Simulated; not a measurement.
# Ce2Os4, a composed functional: a self-consistent calculation at fixed positions

Program: an electronic-structure code (development build), plane waves with its own PAW datasets. The cell is strained, with displaced atoms. It was generated, and needn't be a real material.

## Input

Lengths are in Å, energies in eV and positions fractional. Keys for the starting density, mixing and convergence are left out.

```yaml
crystal:
  lattice:
    - [-0.028969, 3.709047, 3.761388]
    - [3.652865, 0.031423, 3.700996]
    - [3.746706, 3.742495, -0.062418]
  atoms:
    - { symbol: Ce, position: [0.977777, 0.996406, 0.019961] }
    - { symbol: Ce, position: [0.261912, 0.231224, 0.25648] }
    - { symbol: Os, position: [0.643812, 0.619792, 0.592131] }
    - { symbol: Os, position: [0.132256, 0.646544, 0.613486] }
    - { symbol: Os, position: [0.661474, 0.582435, 0.151465] }
    - { symbol: Os, position: [0.663808, 0.137147, 0.573732] }
kpoints:
  mp_grid: { grid: [3, 3, 3], shift: [0, 0, 0] }
magnetization:
  spin_polarized: false
scf:
  occupations: { method: gaussian, width: 0.0653 }
hamiltonian:
  pseudopotentials: { kind: paw }
  xc:
    exchange: pbe
    correlation: pbe
    exx: { coeff: 0.302, omega: 0.326 }
basis:
  ecutwfc: 420
```

## Result

The hybrid ran on the mesh above. Its free energy and density were then corrected to a 4×4×4 mesh, by adding the change that a PBE run showed between the two meshes.

- Free energy: -58702.6548 eV per cell, -9783.7758 eV per atom (its zero depends on the PAW datasets)
- Valence electrons: 88
- k-points at the start of the run: 14
- Spin: not polarised

Electrons near each atom are the smooth valence density's integral over a sphere (radii in Å: Ce 1.40, Os 1.40). The spheres may overlap, only waves up to 11 Å⁻¹ are summed, and the values aren't ionic charges.

| Atom | Electrons |
|---|---|
| Ce 1 | 9.53 |
| Ce 2 | 9.54 |
| Os 3 | 15.34 |
| Os 4 | 15.21 |
| Os 5 | 15.45 |
| Os 6 | 15.47 |

Long-wave Fourier components of the smooth valence density, as the integral over the cell of the density times exp(-iG·r), in electrons:

| h k l | d, Å | Re | Im |
|---|---|---|---|
| 0 0 1 | 4.378 | -16.2 | 1.80 |
| 1 0 0 | 4.326 | -5.21 | 14.9 |
| 1 1 1 | 4.282 | -12.7 | -6.38 |
| 0 1 0 | 4.234 | -10.5 | 7.58 |
| 1 1 0 | 3.761 | 4.89 | 0.05 |
| 0 1 1 | 3.712 | -1.89 | -1.20 |
| 1 0 1 | 3.710 | 5.82 | 0.04 |
| 1 0 -1 | 2.687 | 5.20 | -4.61 |
| 1 1 2 | 2.647 | 7.03 | 1.54 |
| 0 1 -1 | 2.641 | 7.63 | -2.20 |
| 2 1 1 | 2.641 | 5.96 | -3.12 |
| 1 -1 0 | 2.602 | 5.45 | -4.51 |
| 1 2 1 | 2.600 | 6.17 | -0.82 |
| 1 1 -1 | 2.287 | 8.91 | -11.3 |

This state isn't known to be the ground state. Spin polarisation was switched off, and a magnetic state may lie much lower.
